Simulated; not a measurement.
# SbI2, PBE: a self-consistent calculation at fixed positions

Program: an electronic-structure code (development build), plane waves with its own PAW datasets. The cell is a known structure type with other elements put in, then strained and with its atoms displaced. It was generated, and needn't be a real material.

## Input

Lengths are in Å, energies in eV and positions fractional. Keys for the starting density, mixing and convergence are left out.

```yaml
crystal:
  lattice:
    - [4.37706, 0.024156, -0.080443]
    - [-2.16761, 4.010516, 0.06576]
    - [-2.317205, 1.378514, 7.339919]
  atoms:
    - { symbol: Sb, position: [0.990148, 0.982932, 0.01235] }
    - { symbol: I, position: [0.236295, 0.675888, 0.777603] }
    - { symbol: I, position: [0.740258, 0.186913, 0.264716] }
kpoints:
  mp_grid: { grid: [5, 5, 3], shift: [0.5, 0.5, 0.0] }
magnetization:
  spin_polarized: false
scf:
  occupations: { method: fermi_dirac }
  lower_state_search: "off"
hamiltonian:
  pseudopotentials: { kind: paw }
  xc: pbe
basis:
  ecutwfc: 420
```

## Result

- Free energy: -21510.2405 eV per cell, -7170.0802 eV per atom (its zero depends on the PAW datasets)
- Energy extrapolated to zero smearing: -21510.1921 eV per cell
- Valence electrons: 49
- k-points at the start of the run: 38
- Spin: not polarised

Electrons near each atom are the smooth valence density's integral over a sphere (radii in Å: Sb 1.40, I 1.40). The spheres may overlap, only waves up to 11 Å⁻¹ are summed, and the values aren't ionic charges.

| Atom | Electrons |
|---|---|
| Sb 1 | 12.84 |
| I 2 | 15.04 |
| I 3 | 15.03 |

Long-wave Fourier components of the smooth valence density, as its integral over the cell times exp(-iG·r), in electrons:

| h k l | d, Å | Re | Im |
|---|---|---|---|
| 0 0 1 | 7.287 | 14.5 | -1.22 |
| 0 1 0 | 3.946 | 9.76 | 0.81 |
| 1 -1 -1 | 3.793 | 9.93 | 0.39 |
| 0 1 1 | 3.791 | -12.5 | -6.72 |
| 1 0 0 | 3.785 | 10.6 | 0.68 |
| 1 0 -1 | 3.671 | -12.9 | -3.40 |
| 0 0 2 | 3.643 | -12.5 | 4.57 |
| 1 -1 0 | 3.568 | -11.6 | 7.60 |
| 0 1 -1 | 3.219 | 27.1 | 13.1 |
| 1 -1 -2 | 3.193 | 30.3 | -0.94 |
| 1 0 1 | 3.115 | 29.9 | -1.37 |
| 0 1 2 | 2.980 | 7.77 | -0.56 |
| 1 0 -2 | 2.933 | 6.63 | 1.22 |
| 1 -1 1 | 2.825 | 7.16 | -0.44 |

This state isn't known to be the ground state.
